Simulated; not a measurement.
# NaBiRb2Cl6, PBE: a self-consistent calculation at fixed positions

Program: an electronic-structure code (development build), plane waves with its own PAW datasets. The cell is a known structure type with other elements put in, then strained and with its atoms displaced. It was generated, and needn't be a real material.

## Input

Lengths are in Å, energies in eV and positions fractional. Keys for the starting density, mixing and convergence are left out.

```yaml
crystal:
  lattice:
    - [-0.00903, 5.427928, 5.439614]
    - [5.417575, -0.001965, 5.432549]
    - [5.428728, 5.432016, -0.013118]
  atoms:
    - { symbol: Na, position: [0.968833, 0.037057, 0.969854] }
    - { symbol: Bi, position: [0.419687, 0.548356, 0.463673] }
    - { symbol: Rb, position: [0.240863, 0.260609, 0.245409] }
    - { symbol: Rb, position: [0.743659, 0.764947, 0.762227] }
    - { symbol: Cl, position: [0.769296, 0.247469, 0.220835] }
    - { symbol: Cl, position: [0.253957, 0.743107, 0.255945] }
    - { symbol: Cl, position: [0.17822, 0.814928, 0.735925] }
    - { symbol: Cl, position: [0.761493, 0.204306, 0.79014] }
    - { symbol: Cl, position: [0.230988, 0.256065, 0.748008] }
    - { symbol: Cl, position: [0.734471, 0.805677, 0.185244] }
kpoints:
  mp_grid: { grid: [3, 3, 3], shift: [0.5, 0.0, 0.0] }
magnetization:
  spin_polarized: false
scf:
  occupations: { method: fermi_dirac }
  lower_state_search: "off"
hamiltonian:
  pseudopotentials: { kind: paw }
  xc: pbe
basis:
  ecutwfc: 420
```

## Result

- Free energy: -26905.6321 eV per cell, -2690.5632 eV per atom (its zero depends on the PAW datasets)
- Energy extrapolated to zero smearing: -26905.6320 eV per cell
- Valence electrons: 84
- k-points at the start of the run: 14
- Spin: not polarised

Electrons near each atom are the smooth valence density's integral over a sphere (radii in Å: Na 1.40, Bi 1.40, Rb 1.40, Cl 1.28). The spheres may overlap, only waves up to 11 Å⁻¹ are summed, and the values aren't ionic charges.

| Atom | Electrons |
|---|---|
| Na 1 | 8.82 |
| Bi 2 | 12.96 |
| Rb 3 | 7.42 |
| Rb 4 | 7.42 |
| Cl 5 | 6.18 |
| Cl 6 | 6.57 |
| Cl 7 | 6.19 |
| Cl 8 | 6.29 |
| Cl 9 | 6.20 |
| Cl 10 | 6.19 |

Long-wave Fourier components of the smooth valence density, as its integral over the cell times exp(-iG·r), in electrons:

| h k l | d, Å | Re | Im |
|---|---|---|---|
| 0 0 1 | 6.285 | 0.88 | -0.64 |
| 1 0 0 | 6.279 | 1.03 | -3.28 |
| 0 1 0 | 6.268 | 2.14 | 0.88 |
| 1 1 1 | 6.265 | -4.96 | -3.46 |
| 1 1 0 | 5.443 | 17.5 | 4.44 |
| 1 0 1 | 5.431 | 13.1 | 19.6 |
| 0 1 1 | 5.428 | 18.1 | 1.24 |
| 1 0 -1 | 3.850 | 18.5 | 5.10 |
| 0 1 -1 | 3.846 | 17.6 | -10.8 |
| 2 1 1 | 3.842 | 13.5 | 11.1 |
| 1 1 2 | 3.840 | 15.4 | 9.87 |
| 1 -1 0 | 3.838 | 15.9 | 13.2 |
| 1 2 1 | 3.836 | 18.1 | 1.91 |
| 1 1 -1 | 3.285 | -2.33 | -0.32 |

This state isn't known to be the ground state.
